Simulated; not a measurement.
# Rb2O2V, PBE +U with spin-orbit coupling: a self-consistent calculation at fixed positions

Program: an electronic-structure code (development build), plane waves with its own PAW datasets. The cell is a known structure type with other elements put in, at an estimated volume. It was generated, and needn't be a real material.

## Input

Lengths are in Å, energies in eV and positions fractional. Keys for the starting density, mixing and convergence are left out.

```yaml
crystal:
  lattice:
    - [0.0, 4.223962, 0.0]
    - [4.223962, 0.0, 0.0]
    - [2.111981, 2.111981, -6.66445]
  atoms:
    - { symbol: Rb, position: [0.3451, 0.3451, 0.3098] }
    - { symbol: Rb, position: [0.6549, 0.6549, 0.6902] }
    - { symbol: O, position: [0.1273, 0.1273, 0.7454] }
    - { symbol: O, position: [0.8727, 0.8727, 0.2546] }
    - { symbol: V, position: [0.0, 0.0, 0.0], spin: 2, spin_axis: [0.28919, 0.28919, -0.91255] }
kpoints:
  mp_grid: { grid: [5, 5, 3], shift: [0.0, 0.0, 0.0] }
magnetization:
  noncollinear: true
  spin_orbit: true
scf:
  occupations: { method: fermi_dirac }
hamiltonian:
  pseudopotentials: { kind: paw_fr }
  xc: pbe
  hubbard:
    projectors: all-electron-ortho-atomic
    sites: [{ species: V, l: d, u_eff: 5.72 }]
basis:
  ecutwfc: 420
```

## Result

- Free energy: -10581.1405 eV per cell, -2116.2281 eV per atom (its zero depends on the PAW datasets)
- Energy extrapolated to zero smearing: -10581.1308 eV per cell
- Valence electrons: 43
- k-points at the start of the run: 24
- Spin: spinor wavefunctions
- Total spin moment of the cell: about (2.0, 2.0, -0.1) μB

Electrons near each atom are the smooth valence density's integral over a sphere (radii in Å: Rb 1.40, O 0.95, V 1.40). The spheres may overlap, only waves up to 11 Å⁻¹ are summed, and the values aren't ionic charges. The spin moments are the program's own, under a smooth weight round each atom that overlaps its neighbours', so an atom can show some of a neighbour's spin and they needn't add up to the total.

| Atom | Electrons | Spin moment (x, y, z), μB |
|---|---|---|
| Rb 1 | 7.48 | 0.01, 0.01, 0.00 |
| Rb 2 | 7.48 | 0.01, 0.01, 0.00 |
| O 3 | 5.73 | 0.07, 0.07, 0.00 |
| O 4 | 5.73 | 0.07, 0.07, 0.00 |
| V 5 | 13.44 | 1.43, 1.43, -0.04 |

Eigenvalues of the Hubbard occupation matrices (spin and orbital together):

- V 5 3d: 0.00 0.00 0.16 0.16 0.20 0.24 0.24 0.59 0.99 0.99

Long-wave Fourier components of the smooth valence density, as its integral over the cell times exp(-iG·r), in electrons:

| h k l | d, Å | Re | Im |
|---|---|---|---|
| 0 0 1 | 6.664 | 5.81 | 0.00 |
| 0 1 0 | 4.027 | 10.9 | 0.00 |
| 0 1 1 | 4.027 | 10.9 | 0.00 |
| 1 0 0 | 4.027 | 10.9 | 0.00 |
| 1 0 1 | 4.027 | 10.9 | 0.00 |
| 0 0 2 | 3.332 | -7.90 | 0.00 |
| 0 1 2 | 3.061 | 9.92 | 0.00 |
| 0 1 -1 | 3.061 | 9.92 | 0.00 |
| 1 0 2 | 3.061 | 9.92 | 0.00 |
| 1 0 -1 | 3.061 | 9.92 | 0.00 |
| 1 1 1 | 2.987 | 25.7 | 0.00 |
| 1 -1 0 | 2.987 | 25.7 | 0.00 |
| 1 1 0 | 2.726 | 4.72 | 0.00 |
| 1 1 2 | 2.726 | 4.72 | 0.00 |

This state isn't known to be the ground state.
